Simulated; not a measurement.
# CrF6K2Na, r2SCAN +U: a self-consistent calculation at fixed positions

Program: an electronic-structure code (development build), plane waves with its own PAW datasets. The cell is disordered. It was generated, and needn't be a real material.

## Input

Lengths are in Å, energies in eV and positions fractional. Keys for the starting density, mixing and convergence are left out.

```yaml
crystal:
  lattice:
    - [4.437654, -0.409584, -0.163623]
    - [1.780968, 5.975437, 0.456989]
    - [0.586541, 0.248054, 5.535937]
  atoms:
    - { symbol: Cr, position: [0.271107, 0.039103, 0.338073] }
    - { symbol: F, position: [0.124762, 0.129771, 0.981191] }
    - { symbol: F, position: [0.65277, 0.196272, 0.145305] }
    - { symbol: F, position: [0.588241, 0.353144, 0.432885] }
    - { symbol: F, position: [0.911191, 0.833293, 0.028522] }
    - { symbol: F, position: [0.167522, 0.725093, 0.291659] }
    - { symbol: F, position: [0.751847, 0.076981, 0.904221] }
    - { symbol: K, position: [0.438642, 0.79303, 0.83358] }
    - { symbol: K, position: [0.070122, 0.427779, 0.637656] }
    - { symbol: Na, position: [0.940334, 0.461602, 0.145084] }
kpoints:
  mp_grid: { grid: [4, 3, 3], shift: [0.5, 0.5, 0.5] }
magnetization:
  spin_polarized: false
scf:
  occupations: { method: fermi_dirac }
  lower_state_search: "off"
hamiltonian:
  pseudopotentials: { kind: paw }
  xc: r2scan
  hubbard: { projectors: atomic, sites: [{ species: Cr, l: d, u_eff: 2.29 }] }
basis:
  ecutwfc: 500
```

## Result

- Free energy: -12803.7460 eV per cell, -1280.3746 eV per atom (its zero depends on the PAW datasets)
- Energy extrapolated to zero smearing: -12803.6439 eV per cell
- Valence electrons: 83
- k-points at the start of the run: 18
- Spin: not polarised

Electrons near each atom are the smooth valence density's integral over a sphere (radii in Å: Cr 1.40, F 0.96, K 1.40, Na 1.40). The spheres may overlap, only waves up to 11 Å⁻¹ are summed, and the values aren't ionic charges.

| Atom | Electrons |
|---|---|
| Cr 1 | 12.76 |
| F 2 | 6.77 |
| F 3 | 6.69 |
| F 4 | 6.70 |
| F 5 | 6.74 |
| F 6 | 6.72 |
| F 7 | 6.71 |
| K 8 | 7.91 |
| K 9 | 7.91 |
| Na 10 | 8.41 |

Eigenvalues of the Hubbard occupation matrices (for one spin):

- Cr 1 3d: 0.09 0.16 0.27 0.97 0.99

Long-wave Fourier components of the smooth valence density, as its integral over the cell times exp(-iG·r), in electrons:

| h k l | d, Å | Re | Im |
|---|---|---|---|
| 0 1 0 | 6.078 | 10.3 | -8.31 |
| 0 0 1 | 5.510 | 12.2 | -15.8 |
| 0 1 1 | 4.389 | 7.30 | 0.86 |
| 1 0 0 | 4.373 | 9.36 | -5.48 |
| 1 1 0 | 3.911 | 1.34 | -3.97 |
| 0 1 -1 | 3.832 | 15.3 | 4.80 |
| 1 0 1 | 3.489 | 4.67 | 9.21 |
| 1 1 1 | 3.388 | 0.53 | -0.17 |
| 1 0 -1 | 3.365 | 14.6 | 15.2 |
| 1 -1 0 | 3.273 | -14.5 | -9.00 |
| 0 2 0 | 3.039 | 1.61 | 0.18 |
| 1 1 -1 | 3.022 | -0.83 | 6.97 |
| 1 -1 -1 | 2.871 | 24.7 | 3.16 |
| 0 2 1 | 2.828 | -9.47 | -9.47 |

This state isn't known to be the ground state.
